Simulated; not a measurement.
# Nb4O6K, PBE: a self-consistent calculation at fixed positions

Program: an electronic-structure code (development build), plane waves with its own PAW datasets. The cell is a known structure type with other elements put in, then strained and with its atoms displaced. It was generated, and needn't be a real material.

## Input

Lengths are in Å, energies in eV and positions fractional. Keys for the starting density, mixing and convergence are left out.

```yaml
crystal:
  lattice:
    - [4.023898, -0.040587, -0.037835]
    - [-0.040587, 4.023253, -0.035579]
    - [-0.076281, -0.071732, 8.292641]
  atoms:
    - { symbol: Nb, position: [0.51512, 0.999009, 0.002646] }
    - { symbol: Nb, position: [0.022848, 0.512833, 0.017033] }
    - { symbol: O, position: [0.009276, 0.005319, 0.017616] }
    - { symbol: Nb, position: [0.506719, 0.509111, 0.242637] }
    - { symbol: Nb, position: [0.506482, 0.48515, 0.766928] }
    - { symbol: O, position: [0.517397, 0.477315, 0.513142] }
    - { symbol: O, position: [0.040636, 0.492069, 0.267196] }
    - { symbol: O, position: [0.513383, 0.958561, 0.249348] }
    - { symbol: O, position: [0.995735, 0.50489, 0.754699] }
    - { symbol: O, position: [0.526377, 0.034063, 0.755439] }
    - { symbol: K, position: [0.994379, 0.00482, 0.511252] }
kpoints:
  mp_grid: { grid: [5, 5, 2], shift: [0.0, 0.0, 0.0] }
magnetization:
  spin_polarized: false
scf:
  occupations: { method: fermi_dirac }
  lower_state_search: "off"
hamiltonian:
  pseudopotentials: { kind: paw }
  xc: pbe
basis:
  ecutwfc: 420
```

## Result

- Free energy: -23159.0784 eV per cell, -2105.3708 eV per atom (its zero depends on the PAW datasets)
- Energy extrapolated to zero smearing: -23159.0293 eV per cell
- Valence electrons: 97
- k-points at the start of the run: 26
- Spin: not polarised

Electrons near each atom are the smooth valence density's integral over a sphere (radii in Å: Nb 1.40, O 0.95, K 1.40). The spheres may overlap, only waves up to 11 Å⁻¹ are summed, and the values aren't ionic charges.

| Atom | Electrons |
|---|---|
| Nb 1 | 12.20 |
| Nb 2 | 12.13 |
| O 3 | 5.93 |
| Nb 4 | 12.23 |
| Nb 5 | 12.14 |
| O 6 | 5.61 |
| O 7 | 5.82 |
| O 8 | 5.87 |
| O 9 | 5.78 |
| O 10 | 5.86 |
| K 11 | 7.90 |

Long-wave Fourier components of the smooth valence density, as its integral over the cell times exp(-iG·r), in electrons:

| h k l | d, Å | Re | Im |
|---|---|---|---|
| 0 0 1 | 8.291 | 16.8 | -1.06 |
| 0 0 2 | 4.145 | -3.36 | -2.40 |
| 1 0 0 | 4.023 | -11.6 | 0.91 |
| 0 1 0 | 4.022 | -11.7 | -0.50 |
| 1 0 -1 | 3.646 | 3.70 | -0.25 |
| 0 1 -1 | 3.644 | -0.29 | 1.08 |
| 0 1 1 | 3.594 | 6.26 | 1.69 |
| 1 0 1 | 3.593 | -0.27 | -2.13 |
| 1 0 -2 | 2.914 | 17.2 | 1.38 |
| 0 1 -2 | 2.913 | 17.4 | 1.16 |
| 1 -1 0 | 2.874 | -3.50 | 1.76 |
| 0 1 2 | 2.861 | 17.4 | -1.62 |
| 1 0 2 | 2.860 | 16.9 | -2.38 |
| 1 1 0 | 2.816 | -3.17 | 3.19 |

This state isn't known to be the ground state.
